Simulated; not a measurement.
# BaS2Cu2, a composed functional: a self-consistent calculation at fixed positions

Program: an electronic-structure code (development build), plane waves with its own PAW datasets. The cell is a known structure type with other elements put in, then strained and with its atoms displaced. It was generated, and needn't be a real material.

## Input

Lengths are in Å, energies in eV and positions fractional. Keys for the starting density, mixing and convergence are left out.

```yaml
crystal:
  lattice:
    - [-0.000364, 3.856185, -0.001216]
    - [3.856787, -0.000364, 0.000601]
    - [1.927231, 1.929895, -6.294211]
  atoms:
    - { symbol: Ba, position: [0.017465, 0.048185, 0.99379] }
    - { symbol: S, position: [0.354409, 0.373667, 0.299914] }
    - { symbol: S, position: [0.626664, 0.638498, 0.717562] }
    - { symbol: Cu, position: [0.778249, 0.247689, 0.505805] }
    - { symbol: Cu, position: [0.257842, 0.765937, 0.497084] }
kpoints:
  mp_grid: { grid: [5, 5, 3], shift: [0.0, 0.0, 0.0] }
magnetization:
  spin_polarized: false
scf:
  occupations: { method: cold, width: 0.0163 }
  lower_state_search: "off"
hamiltonian:
  pseudopotentials: { kind: paw }
  xc:
    exchange: { pbe: { weight: 1.0, kappa: 0.728, mu: 0.2231 } }
    correlation: pbesol
basis:
  ecutwfc: 420
```

## Result

- Free energy: -21037.6494 eV per cell, -4207.5299 eV per atom (its zero depends on the PAW datasets)
- Energy extrapolated to zero smearing: -21037.6494 eV per cell
- Valence electrons: 60
- k-points at the start of the run: 38
- Spin: not polarised

Electrons near each atom are the smooth valence density's integral over a sphere (radii in Å: Ba 1.40, S 1.32, Cu 1.40). The spheres may overlap, only waves up to 11 Å⁻¹ are summed, and the values aren't ionic charges.

| Atom | Electrons |
|---|---|
| Ba 1 | 7.42 |
| S 2 | 5.57 |
| S 3 | 5.54 |
| Cu 4 | 18.88 |
| Cu 5 | 18.89 |

Long-wave Fourier components of the smooth valence density, as its integral over the cell times exp(-iG·r), in electrons:

| h k l | d, Å | Re | Im |
|---|---|---|---|
| 0 0 1 | 6.294 | -30.5 | 0.76 |
| 0 1 0 | 3.688 | 1.46 | -1.31 |
| 1 0 1 | 3.688 | -2.22 | -0.01 |
| 0 1 1 | 3.687 | -0.29 | -0.83 |
| 1 0 0 | 3.686 | 1.99 | -1.04 |
| 0 0 2 | 3.147 | 28.3 | 0.33 |
| 1 0 2 | 2.840 | 10.9 | -0.78 |
| 0 1 -1 | 2.840 | 4.67 | -0.87 |
| 0 1 2 | 2.839 | 7.52 | -1.36 |
| 1 0 -1 | 2.838 | 6.19 | 0.14 |
| 1 -1 0 | 2.727 | -20.4 | 2.95 |
| 1 1 1 | 2.727 | -20.4 | 3.44 |
| 1 -1 1 | 2.503 | 27.7 | -1.61 |
| 1 1 2 | 2.502 | 26.9 | -5.24 |

This state isn't known to be the ground state.
